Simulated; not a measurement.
# Hg12S8Cl8Se, a composed functional: a self-consistent calculation at fixed positions

Program: an electronic-structure code (development build), plane waves with its own PAW datasets. The cell is a crystal's, with a point defect. It was generated, and needn't be a real material.

## Input

Lengths are in Å, energies in eV and positions fractional. Keys for the starting density, mixing and convergence are left out.

```yaml
crystal:
  lattice:
    - [-9.142813, -0.009601, 9.040179]
    - [4.604789, -4.551574, 4.558272]
    - [4.598244, 4.528883, 4.542127]
  atoms:
    - { symbol: Hg, position: [0.475224, 0.776925, 0.783985] }
    - { symbol: Hg, position: [0.972091, 0.274476, 0.281315] }
    - { symbol: Hg, position: [0.278173, 0.473931, 0.473009] }
    - { symbol: Hg, position: [0.775125, 0.977166, 0.968711] }
    - { symbol: Hg, position: [0.373255, 0.318707, 0.936462] }
    - { symbol: Hg, position: [0.877033, 0.825913, 0.424688] }
    - { symbol: Hg, position: [0.123431, 0.672962, 0.075384] }
    - { symbol: Hg, position: [0.626014, 0.176263, 0.568655] }
    - { symbol: Hg, position: [0.150111, 0.903652, 0.403535] }
    - { symbol: Hg, position: [0.650109, 0.404715, 0.89692] }
    - { symbol: Hg, position: [0.100828, 0.350319, 0.846947] }
    - { symbol: Hg, position: [0.597853, 0.848979, 0.351366] }
    - { symbol: S, position: [5.8e-05, 0.993028, 0.538757] }
    - { symbol: S, position: [0.500499, 0.493905, 0.051162] }
    - { symbol: S, position: [0.269087, 0.775117, 0.231436] }
    - { symbol: S, position: [0.770172, 0.275356, 0.72352] }
    - { symbol: S, position: [0.480637, 0.015881, 0.479229] }
    - { symbol: S, position: [0.977933, 0.526694, 0.979329] }
    - { symbol: S, position: [0.250017, 0.201222, 0.752774] }
    - { symbol: S, position: [0.7473, 0.701541, 0.259374] }
    - { symbol: Cl, position: [0.997276, 0.000921, 0.02042] }
    - { symbol: Cl, position: [0.501915, 0.506667, 0.522692] }
    - { symbol: Cl, position: [0.012952, 0.515991, 0.491526] }
    - { symbol: Cl, position: [0.511656, 0.009886, 0.986413] }
    - { symbol: Cl, position: [0.239375, 0.260581, 0.250053] }
    - { symbol: Cl, position: [0.737189, 0.760449, 0.744327] }
    - { symbol: Cl, position: [0.249155, 0.726616, 0.755813] }
    - { symbol: Cl, position: [0.751863, 0.225873, 0.254906] }
    - { symbol: Se, position: [0.189001, 0.06829, 0.079761] }
kpoints:
  mp_grid: { grid: [2, 3, 3], shift: [0.0, 0.0, 0.0] }
magnetization:
  spin_polarized: false
scf:
  occupations: { method: fermi_dirac }
  lower_state_search: "off"
hamiltonian:
  pseudopotentials: { kind: paw }
  xc: { exchange: r2scan, correlation: pbe }
basis:
  ecutwfc: 500
```

## Result

- Free energy: -187315.4661 eV per cell, -6459.1540 eV per atom (its zero depends on the PAW datasets)
- Energy extrapolated to zero smearing: -187315.3956 eV per cell
- Valence electrons: 360
- k-points at the start of the run: 10
- Spin: not polarised

Electrons near each atom are the smooth valence density's integral over a sphere (radii in Å: Hg 1.40, S 1.32, Cl 1.28, Se 1.40). The spheres may overlap, only waves up to 11 Å⁻¹ are summed, and the values aren't ionic charges.

| Atom | Electrons |
|---|---|
| Hg 1 | 18.45 |
| Hg 2 | 18.46 |
| Hg 3 | 18.55 |
| Hg 4 | 18.44 |
| Hg 5 | 18.48 |
| Hg 6 | 18.51 |
| Hg 7 | 18.50 |
| Hg 8 | 18.48 |
| Hg 9 | 18.64 |
| Hg 10 | 18.45 |
| Hg 11 | 18.53 |
| Hg 12 | 18.49 |
| S 13 | 5.35 |
| S 14 | 5.24 |
| S 15 | 5.36 |
| S 16 | 5.27 |
| S 17 | 5.29 |
| S 18 | 5.25 |
| S 19 | 5.32 |
| S 20 | 5.23 |
| Cl 21 | 6.24 |
| Cl 22 | 6.20 |
| Cl 23 | 6.20 |
| Cl 24 | 6.20 |
| Cl 25 | 6.24 |
| Cl 26 | 6.20 |
| Cl 27 | 6.19 |
| Cl 28 | 6.20 |
| Se 29 | 15.25 |

Long-wave Fourier components of the smooth valence density, as its integral over the cell times exp(-iG·r), in electrons:

| h k l | d, Å | Re | Im |
|---|---|---|---|
| 1 0 0 | 12.857 | 5.65 | -14.1 |
| 0 1 0 | 7.446 | 14.0 | -6.02 |
| 0 0 1 | 7.421 | 11.7 | -7.80 |
| 0 1 1 | 6.471 | 6.96 | -52.2 |
| 1 -1 0 | 6.458 | 10.9 | 32.4 |
| 1 0 -1 | 6.449 | 10.7 | 31.6 |
| 1 1 0 | 6.429 | -0.83 | 27.8 |
| 2 0 0 | 6.428 | -10.0 | -52.9 |
| 1 0 1 | 6.406 | -4.15 | -56.9 |
| 1 -1 -1 | 5.806 | 14.0 | -3.15 |
| 1 1 1 | 5.754 | -7.94 | -12.7 |
| 2 -1 0 | 4.878 | -5.84 | -14.3 |
| 2 0 -1 | 4.878 | -6.11 | -10.1 |
| 2 1 0 | 4.853 | -10.7 | -0.72 |

This state isn't known to be the ground state.
